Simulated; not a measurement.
# Se4SbCu3, r2SCAN: a self-consistent calculation at fixed positions

Program: an electronic-structure code (development build), plane waves with its own PAW datasets. The cell is a crystal's, with a point defect. It was generated, and needn't be a real material.

## Input

Lengths are in Å, energies in eV and positions fractional. Keys for the starting density, mixing and convergence are left out.

```yaml
crystal:
  lattice:
    - [0.101959, 5.744296, -0.087151]
    - [5.622458, 0.101959, -0.218784]
    - [3.080184, 3.009957, -5.680511]
  atoms:
    - { symbol: Se, position: [0.509732, 0.514949, 0.986058] }
    - { symbol: Sb, position: [0.992549, 0.983379, 0.002894] }
    - { symbol: Se, position: [0.615741, 0.610308, 0.269697] }
    - { symbol: Se, position: [0.369672, 0.871643, 0.743798] }
    - { symbol: Se, position: [0.120714, 0.105986, 0.266611] }
    - { symbol: Cu, position: [0.882842, 0.384366, 0.734794] }
    - { symbol: Cu, position: [0.749146, 0.244175, 0.510308] }
    - { symbol: Cu, position: [0.247451, 0.745846, 0.505324] }
kpoints:
  mp_grid: { grid: [4, 4, 3], shift: [0.0, 0.5, 0.5] }
magnetization:
  spin_polarized: false
scf:
  occupations: { method: cold, width: 0.0482 }
  lower_state_search: "off"
hamiltonian:
  pseudopotentials: { kind: paw }
  xc: r2scan
basis:
  ecutwfc: 500
```

## Result

- Free energy: -48302.2959 eV per cell, -6037.7870 eV per atom (its zero depends on the PAW datasets)
- Energy extrapolated to zero smearing: -48302.2950 eV per cell
- Valence electrons: 136
- k-points at the start of the run: 24
- Spin: not polarised

Electrons near each atom are the smooth valence density's integral over a sphere (radii in Å: Se 1.40, Sb 1.40, Cu 1.40). The spheres may overlap, only waves up to 11 Å⁻¹ are summed, and the values aren't ionic charges.

| Atom | Electrons |
|---|---|
| Se 1 | 15.06 |
| Sb 2 | 13.27 |
| Se 3 | 15.25 |
| Se 4 | 15.22 |
| Se 5 | 15.11 |
| Cu 6 | 18.55 |
| Cu 7 | 18.56 |
| Cu 8 | 18.63 |

Long-wave Fourier components of the smooth valence density, as the integral over the cell of the density times exp(-iG·r), in electrons:

| h k l | d, Å | Re | Im |
|---|---|---|---|
| 0 0 1 | 5.513 | -13.9 | 6.14 |
| 0 1 1 | 5.162 | 1.47 | -1.96 |
| 1 0 1 | 5.152 | -4.84 | 2.74 |
| 1 0 0 | 5.032 | 1.64 | 2.64 |
| 0 1 0 | 4.849 | -4.70 | 1.24 |
| 1 1 1 | 4.081 | -5.72 | 0.91 |
| 1 -1 0 | 3.944 | -12.7 | -1.40 |
| 1 1 2 | 3.408 | 51.0 | 49.9 |
| 1 -1 -1 | 3.262 | 51.4 | 49.2 |
| 0 1 2 | 3.189 | -1.34 | 2.47 |
| 1 1 0 | 3.166 | 52.3 | -47.4 |
| 1 -1 1 | 3.156 | 48.1 | -49.4 |
| 1 0 2 | 3.136 | -2.94 | -4.43 |
| 1 0 -1 | 3.055 | -0.10 | -2.14 |

This state isn't known to be the ground state.
